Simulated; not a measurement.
# Tb2Ga2, a composed functional: a self-consistent calculation at fixed positions

Program: an electronic-structure code (development build), plane waves with its own PAW datasets. The cell matches entry 1523362 of the Crystallography Open Database, at 1.023 times its volume per atom.

## Input

Lengths are in Å, energies in eV and positions fractional. Keys for the starting density, mixing and convergence are left out.

```yaml
crystal:
  lattice:
    - [2.18157858, 5.4917336, 0.0]
    - [2.18157858, -5.4917336, 0.0]
    - [0.0, 0.0, -4.12131934]
  atoms:
    - { symbol: Tb, position: [0.141, 0.859, 0.75] }
    - { symbol: Tb, position: [0.859, 0.141, 0.25] }
    - { symbol: Ga, position: [0.426, 0.574, 0.75] }
    - { symbol: Ga, position: [0.574, 0.426, 0.25] }
kpoints:
  mp_grid: { grid: [5, 5, 5], shift: [0.5, 0.5, 0.5] }
magnetization:
  spin_polarized: false
scf:
  occupations: { method: gaussian, width: 0.068 }
  lower_state_search: "off"
hamiltonian:
  pseudopotentials: { kind: paw }
  xc: { exchange: { slater: 0.36, b88: 0.64 }, correlation: pbesol }
basis:
  ecutwfc: 420
```

## Result

- Free energy: -27247.8437 eV per cell, -6811.9609 eV per atom (its zero depends on the PAW datasets)
- Energy extrapolated to zero smearing: -27247.7028 eV per cell
- Valence electrons: 64
- k-points at the start of the run: 27
- Spin: not polarised

Electrons near each atom are the smooth valence density's integral over a sphere (radii in Å: Tb 1.40, Ga 1.40). The spheres may overlap, only waves up to 11 Å⁻¹ are summed, and the values aren't ionic charges.

| Atom | Electrons |
|---|---|
| Tb 1 | 16.87 |
| Tb 2 | 16.87 |
| Ga 3 | 12.17 |
| Ga 4 | 12.17 |

Long-wave Fourier components of the smooth valence density, as its integral over the cell times exp(-iG·r), in electrons:

| h k l | d, Å | Re | Im |
|---|---|---|---|
| 1 -1 0 | 5.492 | 7.44 | 0.00 |
| 0 1 0 | 4.055 | -0.94 | 0.00 |
| 1 0 0 | 4.055 | -0.94 | 0.00 |
| 1 -1 1 | 3.296 | 8.95 | 0.00 |
| 1 -1 -1 | 3.296 | -8.95 | 0.00 |
| 0 1 1 | 2.890 | -25.5 | 0.00 |
| 0 1 -1 | 2.890 | 25.5 | 0.00 |
| 1 0 1 | 2.890 | 25.5 | 0.00 |
| 1 0 -1 | 2.890 | -25.5 | 0.00 |
| 1 -2 0 | 2.805 | -22.6 | 0.00 |
| 2 -1 0 | 2.805 | -22.6 | 0.00 |
| 2 -2 0 | 2.746 | -25.1 | 0.00 |
| 1 -2 1 | 2.319 | 23.7 | 0.00 |
| 1 -2 -1 | 2.319 | -23.7 | 0.00 |

This state isn't known to be the ground state.
